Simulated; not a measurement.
# Rb2Br6Ta, a composed functional: a self-consistent calculation at fixed positions

Program: an electronic-structure code (development build), plane waves with its own PAW datasets. The cell is a known structure type with other elements put in, at an estimated volume. It was generated, and needn't be a real material.

## Input

Lengths are in Å, energies in eV and positions fractional. Keys for the starting density, mixing and convergence are left out.

```yaml
crystal:
  lattice:
    - [0.0, 5.291119, 5.291119]
    - [5.291119, 0.0, 5.291119]
    - [5.291119, 5.291119, 0.0]
  atoms:
    - { symbol: Rb, position: [0.25, 0.25, 0.25] }
    - { symbol: Rb, position: [0.75, 0.75, 0.75] }
    - { symbol: Br, position: [0.75979, 0.24021, 0.24021] }
    - { symbol: Br, position: [0.24021, 0.75979, 0.24021] }
    - { symbol: Br, position: [0.24021, 0.75979, 0.75979] }
    - { symbol: Br, position: [0.75979, 0.24021, 0.75979] }
    - { symbol: Br, position: [0.24021, 0.24021, 0.75979] }
    - { symbol: Br, position: [0.75979, 0.75979, 0.24021] }
    - { symbol: Ta, position: [0.0, 0.0, 0.0] }
kpoints:
  mp_grid: { grid: [3, 3, 3], shift: [0.0, 0.0, 0.0] }
magnetization:
  spin_polarized: false
scf:
  occupations: { method: fermi_dirac }
  lower_state_search: "off"
hamiltonian:
  pseudopotentials: { kind: paw }
  xc: { exchange: r2scan, correlation: pbe }
total_charge: -1
basis:
  ecutwfc: 500
```

## Result

- Free energy: -33260.0369 eV per cell, -3695.5597 eV per atom (its zero depends on the PAW datasets)
- Energy extrapolated to zero smearing: -33259.9020 eV per cell
- Valence electrons: 74
- k-points at the start of the run: 4
- Spin: not polarised

Electrons near each atom are the smooth valence density's integral over a sphere (radii in Å: Rb 1.40, Br 1.40, Ta 1.40). The spheres may overlap, only waves up to 11 Å⁻¹ are summed, and the values aren't ionic charges.

| Atom | Electrons |
|---|---|
| Rb 1 | 7.46 |
| Rb 2 | 7.46 |
| Br 3 | 6.23 |
| Br 4 | 6.23 |
| Br 5 | 6.23 |
| Br 6 | 6.23 |
| Br 7 | 6.23 |
| Br 8 | 6.23 |
| Ta 9 | 11.29 |

Long-wave Fourier components of the smooth valence density, as its integral over the cell times exp(-iG·r), in electrons:

| h k l | d, Å | Re | Im |
|---|---|---|---|
| 0 0 1 | 6.110 | 12.8 | 0.00 |
| 0 1 0 | 6.110 | 12.8 | 0.00 |
| 1 0 0 | 6.110 | 12.8 | 0.00 |
| 1 1 1 | 6.110 | 12.8 | 0.00 |
| 0 1 1 | 5.291 | 7.64 | 0.00 |
| 1 0 1 | 5.291 | 7.64 | 0.00 |
| 1 1 0 | 5.291 | 7.64 | 0.00 |
| 1 1 2 | 3.741 | 10.6 | 0.00 |
| 1 -1 0 | 3.741 | 10.6 | 0.00 |
| 0 1 -1 | 3.741 | 10.6 | 0.00 |
| 1 0 -1 | 3.741 | 10.6 | 0.00 |
| 1 2 1 | 3.741 | 10.6 | 0.00 |
| 2 1 1 | 3.741 | 10.6 | 0.00 |
| 0 2 1 | 3.191 | 6.62 | 0.00 |

This state isn't known to be the ground state.
